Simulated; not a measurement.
# B2O6Li2Cd2, LDA: a self-consistent calculation at fixed positions

Program: an electronic-structure code (development build), plane waves with its own PAW datasets. The cell is strained, with displaced atoms. It was generated, and needn't be a real material.

## Input

Lengths are in Å, energies in eV and positions fractional. Keys for the starting density, mixing and convergence are left out.

```yaml
crystal:
  lattice:
    - [1.980557, 4.060513, 2.639583]
    - [6.149412, -0.026129, -0.001146]
    - [-0.03277, 0.10334, -5.237415]
  atoms:
    - { symbol: B, position: [0.188474, 0.724179, 0.922646] }
    - { symbol: B, position: [0.814178, 0.269185, 0.069019] }
    - { symbol: O, position: [0.382206, 0.801037, 0.868697] }
    - { symbol: O, position: [0.632521, 0.175477, 0.135308] }
    - { symbol: O, position: [0.271348, 0.691431, 0.226649] }
    - { symbol: O, position: [0.726884, 0.307857, 0.781941] }
    - { symbol: Li, position: [0.443824, 0.332523, 0.386737] }
    - { symbol: Li, position: [0.578252, 0.66655, 0.637892] }
    - { symbol: Cd, position: [0.152374, 0.233354, 0.733116] }
    - { symbol: Cd, position: [0.848282, 0.771298, 0.255101] }
    - { symbol: O, position: [0.036435, 0.328234, 0.273646] }
    - { symbol: O, position: [0.962652, 0.678059, 0.720468] }
kpoints:
  mp_grid: { grid: [5, 3, 4], shift: [0.5, 0.0, 0.0] }
magnetization:
  spin_polarized: false
scf:
  occupations: { method: fermi_dirac }
  lower_state_search: "off"
hamiltonian:
  pseudopotentials: { kind: paw }
  xc: lda
basis:
  ecutwfc: 420
```

## Result

- Free energy: -20278.5390 eV per cell, -1689.8783 eV per atom (its zero depends on the PAW datasets)
- Energy extrapolated to zero smearing: -20278.5390 eV per cell
- Valence electrons: 88
- k-points at the start of the run: 31
- Spin: not polarised

Electrons near each atom are the smooth valence density's integral over a sphere (radii in Å: B 1.15, O 0.95, Li 1.40, Cd 1.40). The spheres may overlap, only waves up to 11 Å⁻¹ are summed, and the values aren't ionic charges.

| Atom | Electrons |
|---|---|
| B 1 | 5.55 |
| B 2 | 5.57 |
| O 3 | 5.80 |
| O 4 | 5.77 |
| O 5 | 5.81 |
| O 6 | 5.89 |
| Li 7 | 3.82 |
| Li 8 | 3.86 |
| Cd 9 | 18.70 |
| Cd 10 | 18.79 |
| O 11 | 5.89 |
| O 12 | 5.93 |

Long-wave Fourier components of the smooth valence density, as its integral over the cell times exp(-iG·r), in electrons:

| h k l | d, Å | Re | Im |
|---|---|---|---|
| 0 1 0 | 5.560 | -3.77 | 0.37 |
| 0 0 1 | 4.450 | 5.12 | 0.05 |
| 1 0 -1 | 4.392 | -23.5 | 1.81 |
| 1 1 0 | 4.305 | -12.8 | 0.72 |
| 1 0 0 | 4.120 | 17.0 | 0.58 |
| 1 1 -1 | 3.930 | -15.4 | 0.43 |
| 0 1 1 | 3.922 | 23.7 | 0.20 |
| 0 1 -1 | 3.151 | -14.7 | 1.88 |
| 1 -1 -1 | 3.106 | -9.10 | 0.00 |
| 1 2 0 | 2.966 | -18.0 | 1.36 |
| 1 -1 0 | 2.789 | 5.89 | 0.99 |
| 0 2 0 | 2.780 | -46.0 | -0.08 |
| 1 2 -1 | 2.651 | 7.35 | -0.47 |
| 1 1 1 | 2.634 | 26.4 | 0.14 |

This state isn't known to be the ground state.
